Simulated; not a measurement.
# OCBH5, a composed functional: a self-consistent calculation at fixed positions

Program: an electronic-structure code (development build), plane waves with its own PAW datasets. The system is an isolated atom, molecule or cluster in a periodic box.

## Input

Lengths are in Å, energies in eV and positions fractional. Keys for the starting density, mixing and convergence are left out.

```yaml
crystal:
  lattice:
    - [11.939659, 0.0, 0.0]
    - [0.0, 12.91728, 0.0]
    - [0.0, 0.0, 12.327196]
  atoms:
    - { symbol: O, position: [0.498580048, 0.414140926, 0.518096728] }
    - { symbol: C, position: [0.493784674, 0.507382356, 0.554231663] }
    - { symbol: B, position: [0.511920781, 0.576580889, 0.448481182] }
    - { symbol: H, position: [0.453802812, 0.374405087, 0.581780831] }
    - { symbol: H, position: [0.405061409, 0.531442181, 0.591072784] }
    - { symbol: H, position: [0.565952396, 0.521704501, 0.607672714] }
    - { symbol: H, position: [0.594938591, 0.625594913, 0.437767684] }
    - { symbol: H, position: [0.440337716, 0.58971664, 0.392327286] }
kpoints:
  mp_grid: { grid: [1, 1, 1], shift: [0.0, 0.0, 0.0] }
magnetization:
  spin_polarized: false
scf:
  occupations: { method: fixed }
  lower_state_search: "off"
hamiltonian:
  pseudopotentials: { kind: paw }
  xc: { exchange: r2scan, correlation: pbe }
basis:
  ecutwfc: 500
```

## Result

- Free energy: -1054.6499 eV per cell, -131.8312 eV per atom (its zero depends on the PAW datasets)
- Valence electrons: 18
- k-points at the start of the run: 1
- Spin: not polarised

Electrons near each atom are the smooth valence density's integral over a sphere (radii in Å: O 0.95, C 1.06, B 1.15, H 0.66). The spheres may overlap, only waves up to 11 Å⁻¹ are summed, and the values aren't ionic charges.

| Atom | Electrons |
|---|---|
| O 1 | 6.08 |
| C 2 | 5.10 |
| B 3 | 3.37 |
| H 4 | 0.82 |
| H 5 | 0.79 |
| H 6 | 0.90 |
| H 7 | 0.82 |
| H 8 | 0.88 |

Long-wave Fourier components of the smooth valence density, as its integral over the cell times exp(-iG·r), in electrons:

| h k l | d, Å | Re | Im |
|---|---|---|---|
| 0 1 0 | 12.917 | -15.6 | -0.64 |
| 0 0 1 | 12.327 | -16.3 | 1.55 |
| 1 0 0 | 11.940 | -16.9 | -0.15 |
| 0 1 1 | 8.918 | 15.5 | -0.73 |
| 0 1 -1 | 8.918 | 12.8 | 2.54 |
| 1 1 0 | 8.768 | 14.3 | 1.08 |
| 1 -1 0 | 8.768 | 15.1 | -0.62 |
| 1 0 1 | 8.576 | 15.6 | -1.40 |
| 1 0 -1 | 8.576 | 15.2 | 1.57 |
| 1 1 1 | 7.145 | -14.3 | 0.34 |
| 1 1 -1 | 7.145 | -11.5 | -2.82 |
| 1 -1 1 | 7.145 | -12.6 | 2.43 |
| 1 -1 -1 | 7.145 | -14.8 | -0.62 |
| 0 2 0 | 6.459 | 9.70 | 1.04 |

This state isn't known to be the ground state.
